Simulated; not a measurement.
# Sm2Pt4, PBE: a self-consistent calculation at fixed positions

Program: an electronic-structure code (development build), plane waves with its own PAW datasets. The cell is a known structure type with other elements put in, then strained and with its atoms displaced. It was generated, and needn't be a real material.

## Input

Lengths are in Å, energies in eV and positions fractional. Keys for the starting density, mixing and convergence are left out.

```yaml
crystal:
  lattice:
    - [0.014076, 3.972415, 4.030702]
    - [3.819071, 0.094409, 3.950369]
    - [3.88608, 3.959091, 0.0274]
  atoms:
    - { symbol: Sm, position: [0.995474, 0.988775, 0.024168] }
    - { symbol: Sm, position: [0.219831, 0.271355, 0.249369] }
    - { symbol: Pt, position: [0.56192, 0.667975, 0.645975] }
    - { symbol: Pt, position: [0.163781, 0.598802, 0.635725] }
    - { symbol: Pt, position: [0.67931, 0.613066, 0.106026] }
    - { symbol: Pt, position: [0.631974, 0.148045, 0.633107] }
kpoints:
  mp_grid: { grid: [4, 4, 4], shift: [0.5, 0.5, 0.5] }
magnetization:
  spin_polarized: false
scf:
  occupations: { method: fermi_dirac }
  lower_state_search: "off"
hamiltonian:
  pseudopotentials: { kind: paw }
  xc: pbe
basis:
  ecutwfc: 420
```

## Result

- Free energy: -66577.6029 eV per cell, -11096.2671 eV per atom (its zero depends on the PAW datasets)
- Energy extrapolated to zero smearing: -66576.8147 eV per cell
- Valence electrons: 104
- k-points at the start of the run: 32
- Spin: not polarised

Electrons near each atom are the smooth valence density's integral over a sphere (radii in Å: Sm 1.40, Pt 1.40). The spheres may overlap, only waves up to 11 Å⁻¹ are summed, and the values aren't ionic charges.

| Atom | Electrons |
|---|---|
| Sm 1 | 13.73 |
| Sm 2 | 13.76 |
| Pt 3 | 17.05 |
| Pt 4 | 17.13 |
| Pt 5 | 17.02 |
| Pt 6 | 17.06 |

Long-wave Fourier components of the smooth valence density, as its integral over the cell times exp(-iG·r), in electrons:

| h k l | d, Å | Re | Im |
|---|---|---|---|
| 1 1 1 | 4.569 | -14.0 | -3.27 |
| 1 0 0 | 4.546 | -7.63 | 5.41 |
| 0 0 1 | 4.529 | -4.73 | 10.3 |
| 0 1 0 | 4.425 | -10.7 | 7.72 |
| 1 1 0 | 3.975 | 1.68 | 0.77 |
| 1 0 1 | 3.917 | 9.34 | -3.87 |
| 0 1 1 | 3.845 | -3.84 | 1.17 |
| 2 1 1 | 2.829 | 15.9 | -5.90 |
| 1 0 -1 | 2.783 | 15.5 | 14.3 |
| 1 1 2 | 2.773 | 15.1 | -4.40 |
| 0 1 -1 | 2.752 | 15.1 | 2.92 |
| 1 2 1 | 2.745 | 16.7 | 5.50 |
| 1 -1 0 | 2.715 | 12.9 | 7.16 |
| 2 1 0 | 2.409 | 16.0 | 16.4 |

This state isn't known to be the ground state.
